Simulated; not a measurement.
# Nb4Sb4S4, PBE: a self-consistent calculation at fixed positions

Program: an electronic-structure code (development build), plane waves with its own PAW datasets. The cell is disordered. It was generated, and needn't be a real material.

## Input

Lengths are in Å, energies in eV and positions fractional. Keys for the starting density, mixing and convergence are left out.

```yaml
crystal:
  lattice:
    - [8.375447, 4.016588, -0.297587]
    - [-0.999628, 4.367797, -0.165025]
    - [-0.079826, 0.39106, 6.246443]
  atoms:
    - { symbol: Nb, position: [0.562005, 0.299447, 0.390187] }
    - { symbol: Nb, position: [0.330422, 0.901056, 0.462373] }
    - { symbol: Nb, position: [0.125905, 0.505326, 0.657981] }
    - { symbol: Nb, position: [0.146568, 0.396909, 0.153764] }
    - { symbol: Sb, position: [0.919507, 0.952098, 0.242182] }
    - { symbol: Sb, position: [0.336504, 0.763461, 0.943347] }
    - { symbol: Sb, position: [0.837353, 0.495722, 0.997729] }
    - { symbol: Sb, position: [0.832795, 0.00899, 0.73179] }
    - { symbol: S, position: [0.729713, 0.715887, 0.440813] }
    - { symbol: S, position: [0.570502, 0.846995, 0.733404] }
    - { symbol: S, position: [0.591747, 0.836501, 0.110354] }
    - { symbol: S, position: [0.583537, 0.359168, 0.928965] }
kpoints:
  mp_grid: { grid: [2, 4, 3], shift: [0.5, 0.5, 0.0] }
magnetization:
  spin_polarized: false
scf:
  occupations: { method: fermi_dirac }
  lower_state_search: "off"
hamiltonian:
  pseudopotentials: { kind: paw }
  xc: pbe
basis:
  ecutwfc: 420
```

## Result

- Free energy: -47744.5435 eV per cell, -3978.7120 eV per atom (its zero depends on the PAW datasets)
- Energy extrapolated to zero smearing: -47744.3666 eV per cell
- Valence electrons: 136
- k-points at the start of the run: 12
- Spin: not polarised

Electrons near each atom are the smooth valence density's integral over a sphere (radii in Å: Nb 1.40, Sb 1.40, S 1.32). The spheres may overlap, only waves up to 11 Å⁻¹ are summed, and the values aren't ionic charges.

| Atom | Electrons |
|---|---|
| Nb 1 | 11.06 |
| Nb 2 | 11.04 |
| Nb 3 | 10.96 |
| Nb 4 | 11.08 |
| Sb 5 | 13.20 |
| Sb 6 | 13.12 |
| Sb 7 | 13.36 |
| Sb 8 | 13.22 |
| S 9 | 5.54 |
| S 10 | 5.51 |
| S 11 | 5.55 |
| S 12 | 5.50 |

Long-wave Fourier components of the smooth valence density, as its integral over the cell times exp(-iG·r), in electrons:

| h k l | d, Å | Re | Im |
|---|---|---|---|
| 1 0 0 | 9.061 | 3.11 | 8.27 |
| 0 0 1 | 6.255 | 8.53 | -2.67 |
| 1 0 -1 | 5.204 | 7.54 | 6.16 |
| 1 0 1 | 5.093 | 5.39 | 2.47 |
| 2 0 0 | 4.530 | -9.00 | 11.4 |
| 0 1 0 | 4.370 | 0.74 | 12.5 |
| 1 1 0 | 4.330 | 2.25 | 4.83 |
| 2 0 -1 | 3.710 | -0.70 | 20.9 |
| 0 1 1 | 3.637 | -20.6 | 3.65 |
| 1 -1 0 | 3.634 | -10.5 | 12.3 |
| 2 0 1 | 3.630 | -7.64 | 0.54 |
| 1 1 1 | 3.594 | -0.49 | -11.5 |
| 2 1 0 | 3.565 | -18.5 | 18.1 |
| 0 1 -1 | 3.531 | -7.23 | 5.08 |

This state isn't known to be the ground state.
